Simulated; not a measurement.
# KYbS2, a composed functional: a self-consistent calculation at fixed positions

Program: an electronic-structure code (development build), plane waves with its own PAW datasets. The cell matches entry 2020016 of the Crystallography Open Database, at 0.985 times its volume per atom.

## Input

Lengths are in Å, energies in eV and positions fractional. Keys for the starting density, mixing and convergence are left out.

```yaml
crystal:
  lattice:
    - [3.94129, 0.0, 0.0]
    - [-1.970645, 3.413257, 0.0]
    - [0.0, -2.275502, 7.232911]
  atoms:
    - { symbol: K, position: [0.0, 0.0, 0.0] }
    - { symbol: Yb, position: [0.5, 0.0, 0.5] }
    - { symbol: S, position: [0.23346, 0.46692, 0.70038] }
    - { symbol: S, position: [0.76654, 0.53308, 0.29962] }
kpoints:
  mp_grid: { grid: [5, 6, 3], shift: [0.5, 0.0, 0.5] }
magnetization:
  spin_polarized: false
scf:
  occupations: { method: fermi_dirac }
  lower_state_search: "off"
hamiltonian:
  pseudopotentials: { kind: paw }
  xc: { exchange: { slater: 0.15, rpbe: 0.85 }, correlation: lda }
basis:
  ecutwfc: 420
```

## Result

- Free energy: -17227.5821 eV per cell, -4306.8955 eV per atom (its zero depends on the PAW datasets)
- Energy extrapolated to zero smearing: -17227.4820 eV per cell
- Valence electrons: 45
- k-points at the start of the run: 46
- Spin: not polarised

Electrons near each atom are the smooth valence density's integral over a sphere (radii in Å: K 1.40, Yb 1.40, S 1.32). The spheres may overlap, only waves up to 11 Å⁻¹ are summed, and the values aren't ionic charges.

| Atom | Electrons |
|---|---|
| K 1 | 7.88 |
| Yb 2 | 22.05 |
| S 3 | 5.46 |
| S 4 | 5.46 |

Long-wave Fourier components of the smooth valence density, as its integral over the cell times exp(-iG·r), in electrons:

| h k l | d, Å | Re | Im |
|---|---|---|---|
| 0 0 1 | 7.233 | -17.5 | 0.00 |
| 0 0 2 | 3.616 | 18.1 | 0.00 |
| 0 1 -1 | 3.372 | -11.2 | 0.00 |
| 1 0 0 | 3.372 | -11.2 | 0.00 |
| 1 -1 0 | 3.372 | -11.2 | 0.00 |
| 1 -1 1 | 3.256 | 16.5 | 0.00 |
| 0 1 0 | 3.256 | 16.5 | 0.00 |
| 1 0 -1 | 3.256 | 16.5 | 0.00 |
| 0 1 -2 | 2.889 | 25.6 | 0.00 |
| 1 0 1 | 2.889 | 25.6 | 0.00 |
| 1 -1 -1 | 2.889 | 25.6 | 0.00 |
| 0 1 1 | 2.683 | -8.56 | 0.00 |
| 1 0 -2 | 2.683 | -8.56 | 0.00 |
| 1 -1 2 | 2.683 | -8.56 | 0.00 |

This state isn't known to be the ground state.
